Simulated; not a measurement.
# CaO2H2, PBE: a self-consistent calculation at fixed positions

Program: an electronic-structure code (development build), plane waves with its own PAW datasets. The cell is strained, with displaced atoms. It was generated, and needn't be a real material.

## Input

Lengths are in Å, energies in eV and positions fractional. Keys for the starting density, mixing and convergence are left out.

```yaml
crystal:
  lattice:
    - [3.714998, 0.009316, -0.001834]
    - [-1.849431, 3.125318, 0.023848]
    - [-0.002503, 0.036153, 4.993793]
  atoms:
    - { symbol: Ca, position: [0.999883, 0.998045, 0.005035] }
    - { symbol: O, position: [0.341427, 0.661946, 0.227513] }
    - { symbol: O, position: [0.685175, 0.34047, 0.772142] }
    - { symbol: H, position: [0.333714, 0.668335, 0.423697] }
    - { symbol: H, position: [0.675155, 0.332184, 0.584409] }
kpoints:
  mp_grid: { grid: [6, 6, 4], shift: [0.0, 0.0, 0.5] }
magnetization:
  spin_polarized: false
scf:
  occupations: { method: fermi_dirac }
  lower_state_search: "off"
hamiltonian:
  pseudopotentials: { kind: paw }
  xc: pbe
basis:
  ecutwfc: 420
```

## Result

- Free energy: -2987.9171 eV per cell, -597.5834 eV per atom (its zero depends on the PAW datasets)
- Energy extrapolated to zero smearing: -2987.9171 eV per cell
- Valence electrons: 24
- k-points at the start of the run: 72
- Spin: not polarised

Electrons near each atom are the smooth valence density's integral over a sphere (radii in Å: Ca 1.40, O 0.95, H 0.66). The spheres may overlap, only waves up to 11 Å⁻¹ are summed, and the values aren't ionic charges.

| Atom | Electrons |
|---|---|
| Ca 1 | 8.53 |
| O 2 | 5.83 |
| O 3 | 5.87 |
| H 4 | 1.02 |
| H 5 | 1.14 |

Long-wave Fourier components of the smooth valence density, as its integral over the cell times exp(-iG·r), in electrons:

| h k l | d, Å | Re | Im |
|---|---|---|---|
| 0 0 1 | 4.993 | 8.01 | -0.20 |
| 1 0 0 | 3.202 | 0.95 | 0.40 |
| 1 -1 0 | 3.188 | 0.65 | 0.30 |
| 0 1 0 | 3.130 | 0.32 | 0.10 |
| 1 0 1 | 2.703 | -2.80 | 0.49 |
| 1 -1 -1 | 2.697 | -2.66 | 0.71 |
| 1 0 -1 | 2.687 | 12.8 | -0.42 |
| 1 -1 1 | 2.677 | 12.6 | -0.77 |
| 0 1 1 | 2.669 | 12.3 | -0.17 |
| 0 1 -1 | 2.635 | -2.52 | 0.29 |
| 0 0 2 | 2.497 | -2.54 | -0.34 |
| 1 0 2 | 1.975 | 5.15 | -0.36 |
| 1 -1 -2 | 1.974 | 5.28 | 0.08 |
| 0 1 2 | 1.966 | 7.34 | -0.17 |

This state isn't known to be the ground state.
